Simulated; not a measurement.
# Cl2Na6, PBEsol: a self-consistent calculation at fixed positions

Program: an electronic-structure code (development build), plane waves with its own PAW datasets. The cell is a known structure type with other elements put in, at an estimated volume, with no exact symmetry. It was generated, and needn't be a real material.

## Input

Lengths are in Å, energies in eV and positions fractional. Keys for the starting density, mixing and convergence are left out.

```yaml
crystal:
  lattice:
    - [5.19868928, 0.04349835, -0.04277644]
    - [-2.56167399, 4.49780903, -0.00542981]
    - [-0.07551503, -0.0546655, 9.0461538]
  atoms:
    - { symbol: Cl, position: [0.303414, 0.629632, 0.234378] }
    - { symbol: Cl, position: [0.724188, 0.371146, 0.751395] }
    - { symbol: Na, position: [0.982937, 0.012955, 0.288577] }
    - { symbol: Na, position: [0.98314, 0.991672, 0.767656] }
    - { symbol: Na, position: [0.285358, 0.686325, 0.598653] }
    - { symbol: Na, position: [0.692432, 0.306517, 0.068812] }
    - { symbol: Na, position: [0.385182, 0.637817, 0.899333] }
    - { symbol: Na, position: [0.716887, 0.379258, 0.397344] }
kpoints:
  mp_grid: { grid: [4, 4, 2], shift: [0.0, 0.5, 0.0] }
magnetization:
  spin_polarized: false
scf:
  occupations: { method: gaussian, width: 0.1957 }
  lower_state_search: "off"
hamiltonian:
  pseudopotentials: { kind: paw }
  xc: pbesol
basis:
  ecutwfc: 420
```

## Result

- Free energy: -10980.7064 eV per cell, -1372.5883 eV per atom (its zero depends on the PAW datasets)
- Energy extrapolated to zero smearing: -10980.6681 eV per cell
- Valence electrons: 68
- k-points at the start of the run: 16
- Spin: not polarised

Electrons near each atom are the smooth valence density's integral over a sphere (radii in Å: Cl 1.28, Na 1.40). The spheres may overlap, only waves up to 11 Å⁻¹ are summed, and the values aren't ionic charges.

| Atom | Electrons |
|---|---|
| Cl 1 | 6.15 |
| Cl 2 | 6.17 |
| Na 3 | 8.26 |
| Na 4 | 8.28 |
| Na 5 | 8.25 |
| Na 6 | 8.24 |
| Na 7 | 8.27 |
| Na 8 | 8.25 |

Long-wave Fourier components of the smooth valence density, as its integral over the cell times exp(-iG·r), in electrons:

| h k l | d, Å | Re | Im |
|---|---|---|---|
| 0 0 1 | 9.045 | 0.44 | 1.52 |
| 1 0 0 | 4.538 | 1.03 | 3.92 |
| 0 0 2 | 4.522 | -12.5 | 5.84 |
| 0 1 0 | 4.519 | -7.86 | 0.26 |
| 1 -1 0 | 4.474 | -6.33 | 2.87 |
| 1 0 -1 | 4.090 | -10.2 | 3.13 |
| 0 1 -1 | 4.062 | 6.18 | -2.67 |
| 1 0 1 | 4.024 | -0.56 | 0.69 |
| 0 1 1 | 4.024 | -7.96 | -2.74 |
| 1 -1 -1 | 4.023 | 5.07 | 2.48 |
| 1 -1 1 | 3.997 | -1.88 | 3.83 |
| 1 0 -2 | 3.236 | -9.84 | -1.01 |
| 0 1 -2 | 3.216 | -13.7 | -2.15 |
| 1 -1 -2 | 3.194 | -14.0 | -13.4 |

This state isn't known to be the ground state.
